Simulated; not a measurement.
# W2SSe3, a composed functional: a self-consistent calculation at fixed positions

Program: an electronic-structure code (development build), plane waves with its own PAW datasets. The cell is a crystal's, with a point defect. It was generated, and needn't be a real material.

## Input

Lengths are in Å, energies in eV and positions fractional. Keys for the starting density, mixing and convergence are left out.

```yaml
crystal:
  lattice:
    - [1.630412, 2.756117, 0.113314]
    - [-1.528739, 2.697416, 0.002576]
    - [0.436557, 0.263771, 12.940119]
  atoms:
    - { symbol: W, position: [0.37386, 0.337386, 0.251444] }
    - { symbol: W, position: [0.673833, 0.671602, 0.752378] }
    - { symbol: S, position: [0.335818, 0.329863, 0.621233] }
    - { symbol: Se, position: [0.682134, 0.689715, 0.115515] }
    - { symbol: Se, position: [0.338149, 0.357172, 0.882817] }
    - { symbol: Se, position: [0.658778, 0.67603, 0.385276] }
kpoints:
  mp_grid: { grid: [6, 7, 2], shift: [0.5, 0.0, 0.5] }
magnetization:
  spin_polarized: false
scf:
  occupations: { method: fermi_dirac }
  lower_state_search: "off"
hamiltonian:
  pseudopotentials: { kind: paw }
  xc: { exchange: slater, correlation: lyp }
basis:
  ecutwfc: 420
```

## Result

- Free energy: -36954.5198 eV per cell, -6159.0866 eV per atom (its zero depends on the PAW datasets)
- Energy extrapolated to zero smearing: -36954.5193 eV per cell
- Valence electrons: 82
- k-points at the start of the run: 42
- Spin: not polarised

Electrons near each atom are the smooth valence density's integral over a sphere (radii in Å: W 1.40, S 1.32, Se 1.40). The spheres may overlap, only waves up to 11 Å⁻¹ are summed, and the values aren't ionic charges.

| Atom | Electrons |
|---|---|
| W 1 | 12.70 |
| W 2 | 12.68 |
| S 3 | 5.36 |
| Se 4 | 15.28 |
| Se 5 | 15.36 |
| Se 6 | 15.28 |

Long-wave Fourier components of the smooth valence density, as its integral over the cell times exp(-iG·r), in electrons:

| h k l | d, Å | Re | Im |
|---|---|---|---|
| 0 0 1 | 12.909 | 7.43 | -6.23 |
| 0 0 2 | 6.455 | -18.7 | 10.0 |
| 0 0 3 | 4.303 | -5.49 | -8.00 |
| 0 0 4 | 3.227 | -20.2 | 1.36 |
| 1 0 0 | 2.771 | -24.2 | 8.53 |
| 1 0 1 | 2.755 | 6.31 | -0.78 |
| 1 1 0 | 2.724 | -22.0 | -3.72 |
| 0 1 0 | 2.688 | -21.9 | 8.84 |
| 1 1 1 | 2.687 | -9.89 | 9.63 |
| 1 0 -1 | 2.666 | -10.6 | -8.03 |
| 0 1 -1 | 2.651 | -11.0 | -4.99 |
| 1 1 -1 | 2.644 | 3.56 | 3.70 |
| 1 0 2 | 2.623 | 12.7 | -5.44 |
| 0 1 1 | 2.611 | 4.33 | -3.27 |

This state isn't known to be the ground state.
